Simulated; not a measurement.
# KDyBi2, PBE: a self-consistent calculation at fixed positions

Program: an electronic-structure code (development build), plane waves with its own PAW datasets. The cell is a known structure type with other elements put in, then strained and with its atoms displaced. It was generated, and needn't be a real material.

## Input

Lengths are in Å, energies in eV and positions fractional. Keys for the starting density, mixing and convergence are left out.

```yaml
crystal:
  lattice:
    - [2.165373, 3.727863, -0.014714]
    - [-2.074405, 3.675343, 0.010408]
    - [-2.150197, 1.203105, 7.670931]
  atoms:
    - { symbol: K, position: [0.928004, 0.059145, 0.992296] }
    - { symbol: Dy, position: [0.552232, 0.989147, 0.505504], spin: 1.76 }
    - { symbol: Bi, position: [0.223051, 0.577338, 0.666367] }
    - { symbol: Bi, position: [0.702724, 0.532292, 0.286822] }
kpoints:
  mp_grid: { grid: [5, 5, 3], shift: [0.5, 0.0, 0.0] }
magnetization:
  spin_polarized: true
scf:
  occupations: { method: fermi_dirac }
  lower_state_search: "off"
hamiltonian:
  pseudopotentials: { kind: paw }
  xc: pbe
basis:
  ecutwfc: 420
```

## Result

- Free energy: -36935.7112 eV per cell, -9233.9278 eV per atom (its zero depends on the PAW datasets)
- Valence electrons: 59
- Spin: collinear
- Total spin moment of the cell: about 4.5 μB

Electrons near each atom are the smooth valence density's integral over a sphere (radii in Å: K 1.40, Dy 1.40, Bi 1.40). The spheres may overlap, only waves up to 11 Å⁻¹ are summed, and the values aren't ionic charges. The spin moments are the program's own, from other spheres that don't overlap.

| Atom | Electrons | Spin moment, μB |
|---|---|---|
| K 1 | 7.90 | -0.01 |
| Dy 2 | 18.21 | 4.72 |
| Bi 3 | 13.19 | -0.04 |
| Bi 4 | 13.04 | -0.06 |

Long-wave Fourier components of the smooth valence density, as its integral over the cell times exp(-iG·r), in electrons:

| h k l | d, Å | Re | Im |
|---|---|---|---|
| 0 0 1 | 7.659 | -20.2 | -0.43 |
| 0 0 2 | 3.829 | 6.72 | -4.65 |
| 1 0 0 | 3.664 | -9.40 | 6.96 |
| 1 1 0 | 3.654 | -4.01 | 3.74 |
| 0 1 1 | 3.600 | -4.24 | -3.24 |
| 1 0 -1 | 3.549 | 1.93 | -3.26 |
| 1 1 1 | 3.522 | 0.86 | -3.97 |
| 0 1 0 | 3.460 | 2.09 | 4.98 |
| 1 1 -1 | 3.112 | 31.0 | -6.26 |
| 1 0 1 | 3.106 | 31.1 | 3.72 |
| 0 1 2 | 3.088 | 31.1 | -2.04 |
| 1 0 -2 | 2.906 | 3.88 | 4.20 |
| 1 1 2 | 2.881 | 1.03 | 6.25 |
| 0 1 -1 | 2.840 | -1.11 | -6.69 |

This state isn't known to be the ground state. An open f shell has many self-consistent states, and a run often ends in a higher one.
